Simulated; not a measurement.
# Fe2C2O6, PBE: a self-consistent calculation at fixed positions

Program: an electronic-structure code (development build), plane waves with its own PAW datasets. The cell is disordered. It was generated, and needn't be a real material.

## Input

Lengths are in Å, energies in eV and positions fractional. Keys for the starting density, mixing and convergence are left out.

```yaml
crystal:
  lattice:
    - [4.45361, 0.947036, 0.284651]
    - [-0.184372, 4.476922, -0.491283]
    - [-0.291217, 0.031151, 4.06873]
  atoms:
    - { symbol: Fe, position: [0.790838, 0.155091, 0.585462] }
    - { symbol: Fe, position: [0.39607, 0.260203, 0.097972] }
    - { symbol: C, position: [0.12694, 0.690741, 0.36694] }
    - { symbol: C, position: [0.009349, 0.611217, 0.805939] }
    - { symbol: O, position: [0.960742, 0.962856, 0.083843] }
    - { symbol: O, position: [0.824677, 0.514073, 0.17139] }
    - { symbol: O, position: [0.23364, 0.920898, 0.734051] }
    - { symbol: O, position: [0.543264, 0.764823, 0.959323] }
    - { symbol: O, position: [0.396668, 0.519925, 0.658693] }
    - { symbol: O, position: [0.474168, 0.852987, 0.386871] }
kpoints:
  mp_grid: { grid: [4, 4, 5], shift: [0.5, 0.0, 0.0] }
magnetization:
  spin_polarized: false
scf:
  occupations: { method: fermi_dirac }
  lower_state_search: "off"
hamiltonian:
  pseudopotentials: { kind: paw }
  xc: pbe
basis:
  ecutwfc: 420
```

## Result

- Free energy: -12832.7270 eV per cell, -1283.2727 eV per atom (its zero depends on the PAW datasets)
- Energy extrapolated to zero smearing: -12832.5011 eV per cell
- Valence electrons: 76
- k-points at the start of the run: 40
- Spin: not polarised

Electrons near each atom are the smooth valence density's integral over a sphere (radii in Å: Fe 1.40, C 1.06, O 0.95). The spheres may overlap, only waves up to 11 Å⁻¹ are summed, and the values aren't ionic charges.

| Atom | Electrons |
|---|---|
| Fe 1 | 15.30 |
| Fe 2 | 15.34 |
| C 3 | 3.48 |
| C 4 | 3.37 |
| O 5 | 5.51 |
| O 6 | 5.47 |
| O 7 | 5.57 |
| O 8 | 5.47 |
| O 9 | 5.55 |
| O 10 | 5.49 |

Long-wave Fourier components of the smooth valence density, as its integral over the cell times exp(-iG·r), in electrons:

| h k l | d, Å | Re | Im |
|---|---|---|---|
| 1 0 0 | 4.503 | -8.49 | 0.82 |
| 0 1 0 | 4.428 | 6.16 | -6.00 |
| 0 0 1 | 4.059 | 3.00 | -0.14 |
| 1 1 0 | 3.444 | 8.34 | 6.39 |
| 0 1 -1 | 3.151 | -2.15 | -3.08 |
| 1 0 1 | 3.030 | -5.65 | -4.91 |
| 1 0 -1 | 3.000 | -3.44 | -11.0 |
| 1 -1 0 | 2.932 | -1.77 | 0.23 |
| 0 1 1 | 2.856 | -5.93 | 2.91 |
| 1 1 -1 | 2.721 | -16.0 | -10.9 |
| 1 1 1 | 2.541 | -12.2 | 13.9 |
| 1 -1 1 | 2.462 | 6.71 | -18.7 |
| 1 -1 -1 | 2.300 | 22.9 | -7.93 |
| 2 0 0 | 2.252 | 0.23 | 18.3 |

This state isn't known to be the ground state.
